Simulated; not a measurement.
# Sb4Br3, PBE0: a self-consistent calculation at fixed positions

Program: an electronic-structure code (development build), plane waves with its own PAW datasets. The cell is a known structure type with other elements put in, at an estimated volume. It was generated, and needn't be a real material.

## Input

Lengths are in Å, energies in eV and positions fractional. Keys for the starting density, mixing and convergence are left out.

```yaml
crystal:
  lattice:
    - [2.119723, 3.671462, 0.0]
    - [-2.119723, 3.671462, 0.0]
    - [0.0, -2.447641, 13.344885]
  atoms:
    - { symbol: Sb, position: [0.142, 0.142, 0.426] }
    - { symbol: Sb, position: [0.858, 0.858, 0.574] }
    - { symbol: Sb, position: [0.287, 0.287, 0.861] }
    - { symbol: Sb, position: [0.713, 0.713, 0.139] }
    - { symbol: Br, position: [0.0, 0.0, 0.0] }
    - { symbol: Br, position: [0.426, 0.426, 0.278] }
    - { symbol: Br, position: [0.574, 0.574, 0.722] }
kpoints:
  mp_grid: { grid: [3, 3, 1], shift: [0, 0, 0] }
magnetization:
  spin_polarized: false
scf:
  occupations: { method: fermi_dirac, width: 0.1246 }
hamiltonian:
  pseudopotentials: { kind: paw }
  xc: pbe0
basis:
  ecutwfc: 420
```

## Result

The hybrid ran on the mesh above. Its free energy and density were then corrected to a 5×5×2 mesh, by adding the change that a PBE run showed between the two meshes.

- Free energy: -34303.5698 eV per cell, -4900.5100 eV per atom (its zero depends on the PAW datasets)
- Valence electrons: 81
- k-points at the start of the run: 4
- Spin: not polarised

Electrons near each atom are the smooth valence density's integral over a sphere (radii in Å: Sb 1.40, Br 1.40). The spheres may overlap, only waves up to 11 Å⁻¹ are summed, and the values aren't ionic charges.

| Atom | Electrons |
|---|---|
| Sb 1 | 12.89 |
| Sb 2 | 12.89 |
| Sb 3 | 12.79 |
| Sb 4 | 12.79 |
| Br 5 | 5.99 |
| Br 6 | 6.02 |
| Br 7 | 6.02 |

Long-wave Fourier components of the smooth valence density, as its integral over the cell times exp(-iG·r), in electrons:

| h k l | d, Å | Re | Im |
|---|---|---|---|
| 0 0 1 | 13.345 | -3.04 | 0.00 |
| 0 0 2 | 6.672 | 6.09 | 0.00 |
| 0 0 3 | 4.448 | -14.5 | 0.00 |
| 1 1 -1 | 3.656 | 5.10 | 0.00 |
| 0 1 0 | 3.656 | 5.12 | 0.00 |
| 1 0 0 | 3.656 | 5.12 | 0.00 |
| 1 1 0 | 3.611 | -14.1 | 0.00 |
| 0 1 -1 | 3.611 | -14.0 | 0.00 |
| 1 0 -1 | 3.611 | -14.0 | 0.00 |
| 1 1 -2 | 3.447 | -4.71 | 0.00 |
| 0 1 1 | 3.447 | -4.76 | 0.00 |
| 1 0 1 | 3.447 | -4.76 | 0.00 |
| 1 1 1 | 3.337 | -14.3 | 0.00 |
| 0 1 -2 | 3.337 | -14.2 | 0.00 |

This state isn't known to be the ground state.
